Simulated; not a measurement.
# Ta2O6Li2, PBE: a self-consistent calculation at fixed positions

Program: an electronic-structure code (development build), plane waves with its own PAW datasets. The cell matches entry 2311711 of the Crystallography Open Database, at 0.974 times its volume per atom.

## Input

Lengths are in Å, energies in eV and positions fractional. Keys for the starting density, mixing and convergence are left out.

```yaml
crystal:
  lattice:
    - [5.103498, 0.0, 0.0]
    - [-2.551749, 4.41976, 0.0]
    - [-2.551749, 1.473253, 4.54933]
  atoms:
    - { symbol: Ta, position: [0.0013, 0.9987, 0.0039] }
    - { symbol: Ta, position: [0.5013, 0.4987, 0.5039] }
    - { symbol: O, position: [0.1203, 0.2742, 0.2103] }
    - { symbol: O, position: [0.7258, 0.6358, 0.2103] }
    - { symbol: O, position: [0.3642, 0.8797, 0.2103] }
    - { symbol: O, position: [0.2258, 0.3797, 0.7103] }
    - { symbol: O, position: [0.8642, 0.7742, 0.7103] }
    - { symbol: O, position: [0.6203, 0.1358, 0.7103] }
    - { symbol: Li, position: [0.282, 0.718, 0.846] }
    - { symbol: Li, position: [0.782, 0.218, 0.346] }
kpoints:
  mp_grid: { grid: [4, 4, 4], shift: [0.0, 0.0, 0.0] }
magnetization:
  spin_polarized: false
scf:
  occupations: { method: fermi_dirac, width: 0.014 }
  lower_state_search: "off"
hamiltonian:
  pseudopotentials: { kind: paw }
  xc: pbe
basis:
  ecutwfc: 420
```

## Result

- Free energy: -23690.5630 eV per cell, -2369.0563 eV per atom (its zero depends on the PAW datasets)
- Energy extrapolated to zero smearing: -23690.5630 eV per cell
- Valence electrons: 68
- k-points at the start of the run: 13
- Spin: not polarised

Electrons near each atom are the smooth valence density's integral over a sphere (radii in Å: Ta 1.40, O 0.95, Li 1.40). The spheres may overlap, only waves up to 11 Å⁻¹ are summed, and the values aren't ionic charges.

| Atom | Electrons |
|---|---|
| Ta 1 | 12.12 |
| Ta 2 | 12.12 |
| O 3 | 5.83 |
| O 4 | 5.83 |
| O 5 | 5.83 |
| O 6 | 5.83 |
| O 7 | 5.83 |
| O 8 | 5.83 |
| Li 9 | 3.33 |
| Li 10 | 3.33 |

Long-wave Fourier components of the smooth valence density, as its integral over the cell times exp(-iG·r), in electrons:

| h k l | d, Å | Re | Im |
|---|---|---|---|
| 1 -1 0 | 3.710 | 16.1 | 3.26 |
| 0 1 1 | 3.710 | 16.1 | 3.26 |
| 1 0 -1 | 3.710 | 16.1 | -3.26 |
| 0 1 -1 | 2.701 | 9.90 | 3.26 |
| 1 0 1 | 2.701 | 9.90 | -3.26 |
| 1 -1 -2 | 2.701 | 9.90 | 3.26 |
| 1 1 0 | 2.552 | 2.71 | 0.00 |
| 2 -1 -1 | 2.552 | 2.71 | 0.00 |
| 1 -2 -1 | 2.552 | 2.71 | 0.00 |
| 0 0 2 | 2.275 | -11.2 | -7.73 |
| 1 1 -1 | 2.226 | 16.1 | -4.15 |
| 1 1 1 | 2.226 | -16.1 | -4.15 |
| 1 -2 0 | 2.226 | -16.1 | -4.15 |
| 2 -1 0 | 2.226 | 16.1 | 4.15 |

This state isn't known to be the ground state.
